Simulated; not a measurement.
# B2Sr2P4K4, a composed functional: a self-consistent calculation at fixed positions

Program: an electronic-structure code (development build), plane waves with its own PAW datasets. The cell is a known structure type with other elements put in, at an estimated volume, with no exact symmetry. It was generated, and needn't be a real material.

## Input

Lengths are in Å, energies in eV and positions fractional. Keys for the starting density, mixing and convergence are left out.

```yaml
crystal:
  lattice:
    - [0.06934366, -0.01583861, 6.26349742]
    - [6.46176491, 0.05820854, 0.07163961]
    - [3.25998129, 7.09118837, -3.11385609]
  atoms:
    - { symbol: B, position: [0.742736, 0.506703, 0.971079] }
    - { symbol: B, position: [0.293612, 0.489082, 0.014124] }
    - { symbol: Sr, position: [0.22967, 0.014823, 0.006281] }
    - { symbol: Sr, position: [0.751536, 0.976789, 0.993009] }
    - { symbol: P, position: [0.582215, 0.603926, 0.192218] }
    - { symbol: P, position: [0.4452, 0.404682, 0.824392] }
    - { symbol: P, position: [0.923619, 0.769588, 0.821686] }
    - { symbol: P, position: [0.0886, 0.205493, 0.188471] }
    - { symbol: K, position: [0.811742, 0.447111, 0.627757] }
    - { symbol: K, position: [0.177139, 0.581695, 0.35181] }
    - { symbol: K, position: [0.655843, 0.057565, 0.357811] }
    - { symbol: K, position: [0.310305, 0.946107, 0.631814] }
kpoints:
  mp_grid: { grid: [3, 3, 3], shift: [0.0, 0.5, 0.0] }
magnetization:
  spin_polarized: false
scf:
  occupations: { method: fermi_dirac, width: 0.0361 }
  lower_state_search: "off"
hamiltonian:
  pseudopotentials: { kind: paw }
  xc: { exchange: r2scan, correlation: pbe }
basis:
  ecutwfc: 500
```

## Result

- Free energy: -16630.0020 eV per cell, -1385.8335 eV per atom (its zero depends on the PAW datasets)
- Energy extrapolated to zero smearing: -16629.9949 eV per cell
- Valence electrons: 82
- k-points at the start of the run: 14
- Spin: not polarised

Electrons near each atom are the smooth valence density's integral over a sphere (radii in Å: B 1.15, Sr 1.40, P 1.39, K 1.40). The spheres may overlap, only waves up to 11 Å⁻¹ are summed, and the values aren't ionic charges.

| Atom | Electrons |
|---|---|
| B 1 | 2.35 |
| B 2 | 2.28 |
| Sr 3 | 8.29 |
| Sr 4 | 8.29 |
| P 5 | 4.52 |
| P 6 | 4.60 |
| P 7 | 4.53 |
| P 8 | 4.50 |
| K 9 | 7.89 |
| K 10 | 7.88 |
| K 11 | 7.88 |
| K 12 | 7.88 |

Long-wave Fourier components of the smooth valence density, as its integral over the cell times exp(-iG·r), in electrons:

| h k l | d, Å | Re | Im |
|---|---|---|---|
| 0 0 1 | 7.053 | 8.62 | -1.13 |
| 0 1 1 | 5.914 | 6.16 | -0.91 |
| 0 1 0 | 5.833 | 6.18 | 1.73 |
| 1 0 -1 | 5.735 | 2.99 | -0.30 |
| 1 0 0 | 5.712 | -0.77 | 0.03 |
| 1 1 0 | 4.547 | -0.76 | -0.76 |
| 1 -1 -1 | 4.447 | 1.38 | 0.29 |
| 1 1 1 | 3.837 | 9.72 | 1.75 |
| 0 1 2 | 3.835 | 8.47 | -0.80 |
| 1 1 -1 | 3.806 | -7.43 | 0.54 |
| 1 -1 -2 | 3.790 | 11.5 | 0.70 |
| 1 0 -2 | 3.770 | 2.43 | 1.56 |
| 0 1 -1 | 3.769 | 8.35 | 0.56 |
| 1 0 1 | 3.751 | -1.08 | 0.59 |

This state isn't known to be the ground state.
